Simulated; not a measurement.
# Te8V6Yb, PBE +U: a self-consistent calculation at fixed positions

Program: an electronic-structure code (development build), plane waves with its own PAW datasets. The cell is a known structure type with other elements put in, at an estimated volume. It was generated, and needn't be a real material.

## Input

Lengths are in Å, energies in eV and positions fractional. Keys for the starting density, mixing and convergence are left out.

```yaml
crystal:
  lattice:
    - [7.17769, 0.0, 0.0]
    - [0.078415, 7.17726, 0.0]
    - [0.078415, 0.077565, 7.176841]
  atoms:
    - { symbol: Te, position: [0.2397, 0.2397, 0.2397] }
    - { symbol: Te, position: [0.7603, 0.7603, 0.7603] }
    - { symbol: Te, position: [0.3772, 0.1266, 0.7468] }
    - { symbol: Te, position: [0.7468, 0.3772, 0.1266] }
    - { symbol: Te, position: [0.1266, 0.7468, 0.3772] }
    - { symbol: Te, position: [0.6228, 0.8734, 0.2532] }
    - { symbol: Te, position: [0.2532, 0.6228, 0.8734] }
    - { symbol: Te, position: [0.8734, 0.2532, 0.6228] }
    - { symbol: V, position: [0.225, 0.41815, 0.56046] }
    - { symbol: V, position: [0.56046, 0.225, 0.41815] }
    - { symbol: V, position: [0.41815, 0.56046, 0.225] }
    - { symbol: V, position: [0.775, 0.58185, 0.43954] }
    - { symbol: V, position: [0.43954, 0.775, 0.58185] }
    - { symbol: V, position: [0.58185, 0.43954, 0.775] }
    - { symbol: Yb, position: [0.0, 0.0, 0.0] }
kpoints:
  mp_grid: { grid: [3, 3, 3], shift: [0.5, 0.5, 0.5] }
magnetization:
  spin_polarized: false
scf:
  occupations: { method: methfessel_paxton, width: 0.1675 }
hamiltonian:
  pseudopotentials: { kind: paw }
  xc: pbe
  hubbard:
    projectors: all-electron-ortho-atomic
    sites:
      - { species: V, l: d, u_eff: 5.77 }
      - { species: Yb, l: f, u_eff: 5.38 }
basis:
  ecutwfc: 420
```

## Result

- Free energy: -87080.1345 eV per cell, -5805.3423 eV per atom (its zero depends on the PAW datasets)
- Energy extrapolated to zero smearing: -87080.1363 eV per cell
- Valence electrons: 230
- k-points at the start of the run: 14 (the crystal's symmetry wasn't imposed)
- Spin: not polarised

Electrons near each atom are the smooth valence density's integral over a sphere (radii in Å: Te 1.40, V 1.40, Yb 1.40). The spheres may overlap, only waves up to 11 Å⁻¹ are summed, and the values aren't ionic charges.

| Atom | Electrons |
|---|---|
| Te 1 | 14.33 |
| Te 2 | 14.33 |
| Te 3 | 14.26 |
| Te 4 | 14.27 |
| Te 5 | 14.26 |
| Te 6 | 14.26 |
| Te 7 | 14.27 |
| Te 8 | 14.26 |
| V 9 | 12.08 |
| V 10 | 12.10 |
| V 11 | 12.06 |
| V 12 | 12.08 |
| V 13 | 12.10 |
| V 14 | 12.06 |
| Yb 15 | 22.07 |

Eigenvalues of the Hubbard occupation matrices (for one spin):

- V 9 3d: 0.07 0.09 0.28 0.55 0.93
- V 10 3d: 0.06 0.10 0.24 0.60 0.92
- V 11 3d: 0.08 0.11 0.23 0.53 0.94
- V 12 3d: 0.07 0.09 0.28 0.55 0.93
- V 13 3d: 0.06 0.10 0.24 0.60 0.92
- V 14 3d: 0.08 0.11 0.23 0.53 0.94
- Yb 15 4f: 0.99 1.00 1.00 1.00 1.00 1.00 1.00

Long-wave Fourier components of the smooth valence density, as its integral over the cell times exp(-iG·r), in electrons:

| h k l | d, Å | Re | Im |
|---|---|---|---|
| 1 0 0 | 7.177 | -16.0 | 0.00 |
| 0 0 1 | 7.177 | -16.0 | 0.00 |
| 0 1 0 | 7.177 | -16.0 | 0.00 |
| 0 1 1 | 5.102 | 18.1 | 0.00 |
| 1 0 1 | 5.102 | 18.2 | 0.00 |
| 1 1 0 | 5.102 | 18.1 | 0.00 |
| 1 0 -1 | 5.048 | 19.9 | 0.00 |
| 1 -1 0 | 5.048 | 19.9 | 0.00 |
| 0 1 -1 | 5.048 | 19.9 | 0.00 |
| 1 1 1 | 4.189 | 31.5 | 0.00 |
| 1 -1 -1 | 4.129 | 26.0 | 0.00 |
| 1 1 -1 | 4.129 | 25.9 | 0.00 |
| 1 -1 1 | 4.129 | 26.0 | 0.00 |
| 2 0 0 | 3.588 | -19.3 | 0.00 |

A later search on this cell and these settings reached a lower state, so the state above isn't the ground state.
